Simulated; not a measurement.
# CrCl2, PBE: a self-consistent calculation at fixed positions

Program: an electronic-structure code (development build), plane waves with its own PAW datasets. The cell is a known structure type with other elements put in, at an estimated volume. It was generated, and needn't be a real material.

## Input

Lengths are in Å, energies in eV and positions fractional. Keys for the starting density, mixing and convergence are left out.

```yaml
crystal:
  lattice:
    - [1.0230531, -3.40678042, 0.0]
    - [0.0, 1.85699745, -3.03387311]
    - [6.18383336, 0.0, 0.0]
  atoms:
    - { symbol: Cr, position: [0.0, 0.0, 0.0], spin: 3, spin_axis: [1.0, 0.0, 0.0] }
    - { symbol: Cl, position: [0.5, 0.75, 0.75] }
    - { symbol: Cl, position: [0.5, 0.25, 0.25] }
kpoints:
  mp_grid: { grid: [6, 6, 3], shift: [0.5, 0.0, 0.5] }
magnetization:
  noncollinear: true
  spin_orbit: false
  spin_spiral: { q: [0.5, 0.0, 0.0] }
scf:
  occupations: { method: methfessel_paxton, width: 0.0375 }
hamiltonian:
  pseudopotentials: { kind: paw }
  xc: pbe
basis:
  ecutwfc: 420
```

## Result

- Free energy: -5539.3128 eV per cell, -1846.4376 eV per atom (its zero depends on the PAW datasets)
- Energy extrapolated to zero smearing: -5539.3128 eV per cell
- Valence electrons: 28
- k-points at the start of the run: 33
- Spin: spinor wavefunctions

Electrons near each atom are the smooth valence density's integral over a sphere (radii in Å: Cr 1.40, Cl 1.28). The spheres may overlap, only waves up to 11 Å⁻¹ are summed, and the values aren't ionic charges. The spin moments are the program's own, under a smooth weight round each atom that overlaps its neighbours', so an atom can show some of a neighbour's spin and they needn't add up to the total. Each is in the spiral's frame at its atom.

| Atom | Electrons | Spin moment (x, y, z), μB |
|---|---|---|
| Cr 1 | 13.00 | 3.28, 0.00, 0.00 |
| Cl 2 | 6.24 | 0.00, -0.04, 0.00 |
| Cl 3 | 6.24 | 0.00, 0.04, 0.00 |

Long-wave Fourier components of the smooth valence density, as the integral over the cell of the density times exp(-iG·r), in electrons:

| h k l | d, Å | Re | Im |
|---|---|---|---|
| 0 0 1 | 5.833 | 12.2 | 0.00 |
| 0 1 0 | 3.034 | 9.40 | 0.00 |
| 1 0 1 | 3.034 | 9.40 | 0.00 |
| 1 -1 0 | 3.034 | 9.40 | 0.00 |
| 0 0 2 | 2.916 | 2.51 | 0.00 |
| 0 1 1 | 2.906 | 2.50 | 0.00 |
| 1 -1 1 | 2.906 | 2.50 | 0.00 |
| 1 0 0 | 2.906 | 2.49 | 0.00 |
| 1 0 2 | 2.519 | 13.5 | 0.00 |
| 1 -1 -1 | 2.519 | 13.5 | 0.00 |
| 0 1 -1 | 2.519 | 13.5 | 0.00 |
| 0 1 2 | 2.312 | 7.64 | 0.00 |
| 1 -1 2 | 2.312 | 7.64 | 0.00 |
| 1 0 -1 | 2.312 | 7.65 | 0.00 |

This state isn't known to be the ground state.
